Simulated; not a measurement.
# Si4Ce2Mn2, a composed functional: a self-consistent calculation at fixed positions

Program: an electronic-structure code (development build), plane waves with its own PAW datasets. The cell is strained, with displaced atoms. It was generated, and needn't be a real material.

## Input

Lengths are in Å, energies in eV and positions fractional. Keys for the starting density, mixing and convergence are left out.

```yaml
crystal:
  lattice:
    - [4.16864, -0.010973, 0.000174]
    - [2.107704, -8.861368, 0.060684]
    - [-0.000171, 0.027904, -4.009695]
  atoms:
    - { symbol: Si, position: [0.417083, 0.089293, 0.632574] }
    - { symbol: Si, position: [0.593832, 0.898285, 0.193542] }
    - { symbol: Ce, position: [0.051685, 0.808368, 0.7262] }
    - { symbol: Ce, position: [0.887903, 0.189114, 0.154134] }
    - { symbol: Si, position: [0.317728, 0.373311, 0.757394] }
    - { symbol: Si, position: [0.629224, 0.683071, 0.200516] }
    - { symbol: Mn, position: [0.814313, 0.481439, 0.750946] }
    - { symbol: Mn, position: [0.216005, 0.487155, 0.192245] }
kpoints:
  mp_grid: { grid: [5, 2, 5], shift: [0.0, 0.0, 0.5] }
magnetization:
  spin_polarized: false
scf:
  occupations: { method: fermi_dirac }
  lower_state_search: standard
hamiltonian:
  pseudopotentials: { kind: paw }
  xc: { exchange: r2scan, correlation: pbe }
basis:
  ecutwfc: 500
```

## Result

- Free energy: -23540.4971 eV per cell, -2942.5621 eV per atom (its zero depends on the PAW datasets)
- Energy extrapolated to zero smearing: -23540.3026 eV per cell
- Valence electrons: 70
- k-points at the start of the run: 26
- Spin: not polarised

Electrons near each atom are the smooth valence density's integral over a sphere (radii in Å: Si 1.40, Ce 1.40, Mn 1.40). The spheres may overlap, only waves up to 11 Å⁻¹ are summed, and the values aren't ionic charges.

| Atom | Electrons |
|---|---|
| Si 1 | 3.43 |
| Si 2 | 3.97 |
| Ce 3 | 9.38 |
| Ce 4 | 9.31 |
| Si 5 | 4.26 |
| Si 6 | 3.83 |
| Mn 7 | 14.73 |
| Mn 8 | 14.78 |

Long-wave Fourier components of the smooth valence density, as its integral over the cell times exp(-iG·r), in electrons:

| h k l | d, Å | Re | Im |
|---|---|---|---|
| 0 1 0 | 8.855 | -18.9 | -1.85 |
| 0 2 0 | 4.428 | 13.7 | 5.55 |
| 1 1 0 | 4.062 | -2.24 | 2.11 |
| 1 0 0 | 4.053 | 13.4 | 1.32 |
| 0 0 1 | 4.009 | 7.32 | 1.60 |
| 0 1 -1 | 3.672 | 1.21 | -1.73 |
| 0 1 1 | 3.634 | -9.33 | -4.14 |
| 1 2 0 | 3.414 | 3.31 | -0.78 |
| 1 -1 0 | 3.397 | -6.85 | 2.36 |
| 0 2 -1 | 2.993 | 8.38 | -1.38 |
| 0 2 1 | 2.952 | -4.32 | 0.12 |
| 0 3 0 | 2.952 | -26.3 | -7.55 |
| 1 1 -1 | 2.858 | -11.5 | 1.94 |
| 1 0 1 | 2.855 | -10.6 | 2.64 |

This state isn't known to be the ground state.
